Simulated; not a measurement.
# Na2Sn2As2, HSE06: a self-consistent calculation at fixed positions

Program: an electronic-structure code (development build), plane waves with its own PAW datasets. The cell is a known structure type with other elements put in, at an estimated volume. It was generated, and needn't be a real material.

## Input

Lengths are in Å, energies in eV and positions fractional. Keys for the starting density, mixing and convergence are left out.

```yaml
crystal:
  lattice:
    - [3.802237, 0.0, 0.0]
    - [-1.901119, 3.292838, 0.0]
    - [0.0, 0.0, 11.879443]
  atoms:
    - { symbol: Na, position: [0.3333, 0.6667, 0.0] }
    - { symbol: Na, position: [0.6666, 0.3333, 0.5] }
    - { symbol: Sn, position: [0.0, 0.0, 0.2823] }
    - { symbol: Sn, position: [0.0, 0.0, 0.7823] }
    - { symbol: As, position: [0.3333, 0.6667, 0.6795] }
    - { symbol: As, position: [0.6666, 0.3333, 0.1795] }
kpoints:
  mp_grid: { grid: [4, 4, 1], shift: [0, 0, 0] }
magnetization:
  spin_polarized: false
scf:
  occupations: { method: gaussian, width: 0.0261 }
hamiltonian:
  pseudopotentials: { kind: paw }
  xc: hse06
basis:
  ecutwfc: 420
```

## Result

The hybrid ran on the mesh above. Its free energy and density were then corrected to a 6×6×2 mesh, by adding the change that a PBE run showed between the two meshes.

- Free energy: -24745.7637 eV per cell, -4124.2940 eV per atom (its zero depends on the PAW datasets)
- Valence electrons: 76
- k-points at the start of the run: 7
- Spin: not polarised

Electrons near each atom are the smooth valence density's integral over a sphere (radii in Å: Na 1.40, Sn 1.40, As 1.40). The spheres may overlap, only waves up to 11 Å⁻¹ are summed, and the values aren't ionic charges.

| Atom | Electrons |
|---|---|
| Na 1 | 8.23 |
| Na 2 | 8.23 |
| Sn 3 | 12.45 |
| Sn 4 | 12.45 |
| As 5 | 14.36 |
| As 6 | 14.36 |

Long-wave Fourier components of the smooth valence density, as its integral over the cell times exp(-iG·r), in electrons:

| h k l | d, Å | Re | Im |
|---|---|---|---|
| 0 0 2 | 5.940 | -22.6 | -11.3 |
| 0 1 0 | 3.293 | 0.11 | 0.00 |
| 1 0 0 | 3.293 | 0.10 | -0.01 |
| 1 -1 0 | 3.293 | 0.10 | -0.01 |
| 0 1 1 | 3.173 | -16.5 | 3.93 |
| 0 1 -1 | 3.173 | 16.5 | 3.93 |
| 1 0 1 | 3.173 | 16.5 | -3.92 |
| 1 0 -1 | 3.173 | -16.5 | -3.93 |
| 1 -1 1 | 3.173 | -16.5 | 3.92 |
| 1 -1 -1 | 3.173 | 16.5 | 3.93 |
| 0 0 4 | 2.970 | 20.1 | 7.92 |
| 0 1 2 | 2.880 | -14.7 | 14.0 |
| 0 1 -2 | 2.880 | -14.7 | -14.0 |
| 1 0 2 | 2.880 | -14.7 | 14.0 |

This state isn't known to be the ground state.
